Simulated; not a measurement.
# O4Zr2, a composed functional: a self-consistent calculation at fixed positions

Program: an electronic-structure code (development build), plane waves with its own PAW datasets. The cell matches entry 1525705 of the Crystallography Open Database, at 1.000 times its volume per atom.

## Input

Lengths are in Å, energies in eV and positions fractional. Keys for the starting density, mixing and convergence are left out.

```yaml
crystal:
  lattice:
    - [3.5781, 0.0, 0.0]
    - [0.0, 3.5781, 0.0]
    - [0.0, 0.0, 5.1623]
  atoms:
    - { symbol: O, position: [0.0, 0.5, 0.0484] }
    - { symbol: O, position: [0.0, 0.5, 0.5484] }
    - { symbol: O, position: [0.5, 0.0, 0.4516] }
    - { symbol: O, position: [0.5, 0.0, 0.9516] }
    - { symbol: Zr, position: [0.0, 0.0, 0.0] }
    - { symbol: Zr, position: [0.5, 0.5, 0.5] }
kpoints:
  mp_grid: { grid: [5, 5, 4], shift: [0.0, 0.0, 0.0] }
magnetization:
  spin_polarized: false
scf:
  occupations: { method: fermi_dirac }
  lower_state_search: "off"
hamiltonian:
  pseudopotentials: { kind: paw }
  xc: { exchange: r2scan, correlation: pbe }
total_charge: 2
basis:
  ecutwfc: 500
```

## Result

- Free energy: -10686.6851 eV per cell, -1781.1142 eV per atom (its zero depends on the PAW datasets)
- Energy extrapolated to zero smearing: -10686.5977 eV per cell
- Valence electrons: 46
- k-points at the start of the run: 18
- Spin: not polarised

Electrons near each atom are the smooth valence density's integral over a sphere (radii in Å: O 0.95, Zr 1.40). The spheres may overlap, only waves up to 11 Å⁻¹ are summed, and the values aren't ionic charges.

| Atom | Electrons |
|---|---|
| O 1 | 5.86 |
| O 2 | 5.86 |
| O 3 | 5.86 |
| O 4 | 5.86 |
| Zr 5 | 11.57 |
| Zr 6 | 11.57 |

Long-wave Fourier components of the smooth valence density, as its integral over the cell times exp(-iG·r), in electrons:

| h k l | d, Å | Re | Im |
|---|---|---|---|
| 0 1 1 | 2.941 | 11.4 | 0.00 |
| 0 1 -1 | 2.941 | 11.4 | 0.00 |
| 1 0 1 | 2.941 | 11.4 | 0.00 |
| 1 0 -1 | 2.941 | 11.4 | 0.00 |
| 0 0 2 | 2.581 | 23.5 | 0.00 |
| 1 1 0 | 2.530 | -6.52 | 0.00 |
| 1 -1 0 | 2.530 | -6.52 | 0.00 |
| 0 1 2 | 2.093 | 0.00 | 7.36 |
| 0 1 -2 | 2.093 | 0.00 | -7.36 |
| 1 0 2 | 2.093 | 0.00 | -7.36 |
| 1 0 -2 | 2.093 | 0.00 | 7.36 |
| 1 1 2 | 1.807 | -3.36 | 0.00 |
| 1 1 -2 | 1.807 | -3.36 | 0.00 |
| 1 -1 2 | 1.807 | -3.36 | 0.00 |

This state isn't known to be the ground state.
